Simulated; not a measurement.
# Ir4Cl4, a composed functional: a self-consistent calculation at fixed positions

Program: an electronic-structure code (development build), plane waves with its own PAW datasets. The cell is a known structure type with other elements put in, at an estimated volume. It was generated, and needn't be a real material.

## Input

Lengths are in Å, energies in eV and positions fractional. Keys for the starting density, mixing and convergence are left out.

```yaml
crystal:
  lattice:
    - [3.794912, 0.0, 0.0]
    - [0.0, 3.794912, 0.0]
    - [0.0, 0.0, 11.977964]
  atoms:
    - { symbol: Ir, position: [0.0, 0.0, 0.0] }
    - { symbol: Ir, position: [0.5, 0.0, 0.5] }
    - { symbol: Ir, position: [0.5, 0.5, 0.0] }
    - { symbol: Ir, position: [0.0, 0.5, 0.5] }
    - { symbol: Cl, position: [0.25, 0.25, 0.153] }
    - { symbol: Cl, position: [0.25, 0.25, 0.653] }
    - { symbol: Cl, position: [0.75, 0.75, 0.347] }
    - { symbol: Cl, position: [0.75, 0.75, 0.847] }
kpoints:
  mp_grid: { grid: [3, 3, 1], shift: [0, 0, 0] }
magnetization:
  spin_polarized: false
scf:
  occupations: { method: fermi_dirac }
hamiltonian:
  pseudopotentials: { kind: paw }
  xc:
    exchange: hjs_pbesol
    correlation: pbesol
    exx: { coeff: 0.3, omega: 0.287 }
basis:
  ecutwfc: 420
```

## Result

The hybrid ran on the mesh above. Its free energy and density were then corrected to a 5×5×2 mesh, by adding the change that a PBEsol run showed between the two meshes.

- Free energy: -51641.4522 eV per cell, -6455.1815 eV per atom (its zero depends on the PAW datasets)
- Valence electrons: 96
- k-points at the start of the run: 3
- Spin: not polarised

Electrons near each atom are the smooth valence density's integral over a sphere (radii in Å: Ir 1.40, Cl 1.28). The spheres may overlap, only waves up to 11 Å⁻¹ are summed, and the values aren't ionic charges.

| Atom | Electrons |
|---|---|
| Ir 1 | 16.05 |
| Ir 2 | 16.05 |
| Ir 3 | 16.05 |
| Ir 4 | 16.05 |
| Cl 5 | 6.39 |
| Cl 6 | 6.39 |
| Cl 7 | 6.39 |
| Cl 8 | 6.39 |

Long-wave Fourier components of the smooth valence density, as its integral over the cell times exp(-iG·r), in electrons:

| h k l | d, Å | Re | Im |
|---|---|---|---|
| 0 0 2 | 5.989 | 50.5 | 0.00 |
| 0 1 2 | 3.206 | -13.9 | 0.00 |
| 0 1 -2 | 3.206 | 13.9 | 0.00 |
| 1 0 2 | 3.206 | -13.9 | 0.00 |
| 1 0 -2 | 3.206 | 13.9 | 0.00 |
| 0 0 4 | 2.994 | 28.9 | 0.00 |
| 1 1 0 | 2.683 | -11.4 | 0.00 |
| 1 -1 0 | 2.683 | 11.4 | 0.00 |
| 1 1 1 | 2.619 | 34.0 | 0.00 |
| 1 1 -1 | 2.619 | 34.0 | 0.00 |
| 1 -1 1 | 2.619 | 34.0 | 0.00 |
| 1 -1 -1 | 2.619 | 34.0 | 0.00 |
| 1 1 2 | 2.449 | 3.29 | 0.00 |
| 1 1 -2 | 2.449 | 3.29 | 0.00 |

This state isn't known to be the ground state.
